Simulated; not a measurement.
# SrSb2O6, r2SCAN: a self-consistent calculation at fixed positions

Program: an electronic-structure code (development build), plane waves with its own PAW datasets. The cell is strained, with displaced atoms. It was generated, and needn't be a real material.

## Input

Lengths are in Å, energies in eV and positions fractional. Keys for the starting density, mixing and convergence are left out.

```yaml
crystal:
  lattice:
    - [2.602792, 4.458293, 0.164408]
    - [-2.648865, 4.484893, 0.053999]
    - [0.112367, 0.128334, 5.338942]
  atoms:
    - { symbol: Sr, position: [0.940901, 0.014764, 0.026645] }
    - { symbol: Sb, position: [0.313578, 0.388271, 0.483432] }
    - { symbol: Sb, position: [0.689879, 0.642675, 0.489601] }
    - { symbol: O, position: [0.407965, 0.602104, 0.270424] }
    - { symbol: O, position: [0.996217, 0.315041, 0.319405] }
    - { symbol: O, position: [0.601455, 0.994039, 0.370163] }
    - { symbol: O, position: [0.031649, 0.551726, 0.684067] }
    - { symbol: O, position: [0.656896, 0.366536, 0.703665] }
    - { symbol: O, position: [0.382309, 0.005484, 0.705048] }
kpoints:
  mp_grid: { grid: [4, 4, 4], shift: [0.0, 0.0, 0.0] }
magnetization:
  spin_polarized: false
scf:
  occupations: { method: fermi_dirac }
  lower_state_search: "off"
hamiltonian:
  pseudopotentials: { kind: paw }
  xc: r2scan
basis:
  ecutwfc: 500
```

## Result

- Free energy: -19960.3273 eV per cell, -2217.8141 eV per atom (its zero depends on the PAW datasets)
- Energy extrapolated to zero smearing: -19960.3271 eV per cell
- Valence electrons: 76
- k-points at the start of the run: 36
- Spin: not polarised

Electrons near each atom are the smooth valence density's integral over a sphere (radii in Å: Sr 1.40, Sb 1.40, O 0.95). The spheres may overlap, only waves up to 11 Å⁻¹ are summed, and the values aren't ionic charges.

| Atom | Electrons |
|---|---|
| Sr 1 | 8.03 |
| Sb 2 | 15.00 |
| Sb 3 | 14.68 |
| O 4 | 5.90 |
| O 5 | 5.85 |
| O 6 | 6.01 |
| O 7 | 6.13 |
| O 8 | 5.81 |
| O 9 | 5.72 |

Long-wave Fourier components of the smooth valence density, as its integral over the cell times exp(-iG·r), in electrons:

| h k l | d, Å | Re | Im |
|---|---|---|---|
| 0 0 1 | 5.331 | -28.9 | -1.88 |
| 0 1 0 | 4.548 | -13.1 | -3.21 |
| 1 0 0 | 4.502 | -7.46 | 2.68 |
| 1 1 0 | 4.468 | -6.99 | -1.28 |
| 1 0 1 | 3.548 | 13.2 | 0.75 |
| 1 1 1 | 3.509 | 17.0 | -2.49 |
| 0 1 -1 | 3.481 | 17.2 | 0.39 |
| 0 1 1 | 3.440 | 18.9 | -0.26 |
| 1 1 -1 | 3.345 | 16.8 | 4.06 |
| 1 0 -1 | 3.341 | 13.0 | -0.38 |
| 0 0 2 | 2.665 | 2.60 | 2.18 |
| 1 -1 0 | 2.624 | 6.23 | 5.91 |
| 1 2 0 | 2.603 | 4.81 | -2.68 |
| 2 1 0 | 2.577 | 10.3 | 1.23 |

This state isn't known to be the ground state.
